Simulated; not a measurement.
# Ru2K2Na4O4, PBE +U: a self-consistent calculation at fixed positions

Program: an electronic-structure code (development build), plane waves with its own PAW datasets. The cell is a known structure type with other elements put in, at an estimated volume. It was generated, and needn't be a real material.

## Input

Lengths are in Å, energies in eV and positions fractional. Keys for the starting density, mixing and convergence are left out.

```yaml
crystal:
  lattice:
    - [0.0, 4.31359021, 0.0]
    - [8.62718042, 0.0, 0.0]
    - [2.1567951, 2.1567951, -5.42862389]
  atoms:
    - { symbol: Ru, position: [0.0, 0.0, 0.0] }
    - { symbol: Ru, position: [0.0, 0.5, 0.0] }
    - { symbol: K, position: [0.581, 0.2905, 0.838] }
    - { symbol: K, position: [0.581, 0.7905, 0.838] }
    - { symbol: Na, position: [0.266, 0.383, 0.468] }
    - { symbol: Na, position: [0.266, 0.883, 0.468] }
    - { symbol: Na, position: [0.766, 0.133, 0.468] }
    - { symbol: Na, position: [0.766, 0.633, 0.468] }
    - { symbol: O, position: [0.833, 0.4165, 0.334] }
    - { symbol: O, position: [0.833, 0.9165, 0.334] }
    - { symbol: O, position: [0.159, 0.0795, 0.682] }
    - { symbol: O, position: [0.159, 0.5795, 0.682] }
kpoints:
  mp_grid: { grid: [5, 3, 4], shift: [0.5, 0.5, 0.0] }
magnetization:
  spin_polarized: true
scf:
  occupations: { method: fermi_dirac }
hamiltonian:
  pseudopotentials: { kind: paw }
  xc: pbe
  hubbard:
    projectors: all-electron-ortho-atomic
    sites: [{ species: Ru, l: d, u_eff: 3.63 }]
    double_counting: amf
basis:
  ecutwfc: 420
```

## Result

- Free energy: -23049.2143 eV per cell, -1920.7679 eV per atom (its zero depends on the PAW datasets)
- Energy extrapolated to zero smearing: -23049.2135 eV per cell
- Valence electrons: 110
- k-points at the start of the run: 31
- Spin: collinear
- Total spin moment of the cell: about 2.0 μB

Electrons near each atom are the smooth valence density's integral over a sphere (radii in Å: Ru 1.40, K 1.40, Na 1.40, O 0.95). The spheres may overlap, only waves up to 11 Å⁻¹ are summed, and the values aren't ionic charges. The spin moments are the program's own, from other spheres that don't overlap.

| Atom | Electrons | Spin moment, μB |
|---|---|---|
| Ru 1 | 15.92 | 0.43 |
| Ru 2 | 15.92 | 0.43 |
| K 3 | 7.94 | 0.00 |
| K 4 | 7.94 | 0.00 |
| Na 5 | 8.44 | 0.00 |
| Na 6 | 8.44 | 0.00 |
| Na 7 | 8.44 | 0.00 |
| Na 8 | 8.44 | 0.00 |
| O 9 | 5.77 | 0.09 |
| O 10 | 5.77 | 0.09 |
| O 11 | 5.80 | 0.10 |
| O 12 | 5.80 | 0.10 |

Long-wave Fourier components of the smooth valence density, as its integral over the cell times exp(-iG·r), in electrons:

| h k l | d, Å | Re | Im |
|---|---|---|---|
| 0 0 1 | 5.429 | -6.50 | 6.40 |
| 0 2 0 | 4.009 | 23.6 | 6.46 |
| 1 0 0 | 4.009 | 23.5 | 6.46 |
| 1 0 1 | 4.009 | 23.5 | -6.46 |
| 0 2 1 | 4.009 | 23.6 | -6.45 |
| 1 -2 0 | 3.050 | 20.8 | 0.00 |
| 1 2 1 | 3.050 | 20.8 | 0.00 |
| 0 2 -1 | 2.772 | 0.44 | 8.05 |
| 1 0 2 | 2.772 | 0.42 | -8.04 |
| 1 0 -1 | 2.772 | 0.42 | 8.04 |
| 0 2 2 | 2.772 | 0.46 | -8.05 |
| 0 0 2 | 2.714 | 28.1 | 19.3 |
| 1 -2 1 | 2.659 | 38.5 | 13.1 |
| 1 2 0 | 2.659 | 38.5 | -13.1 |

This state isn't known to be the ground state.
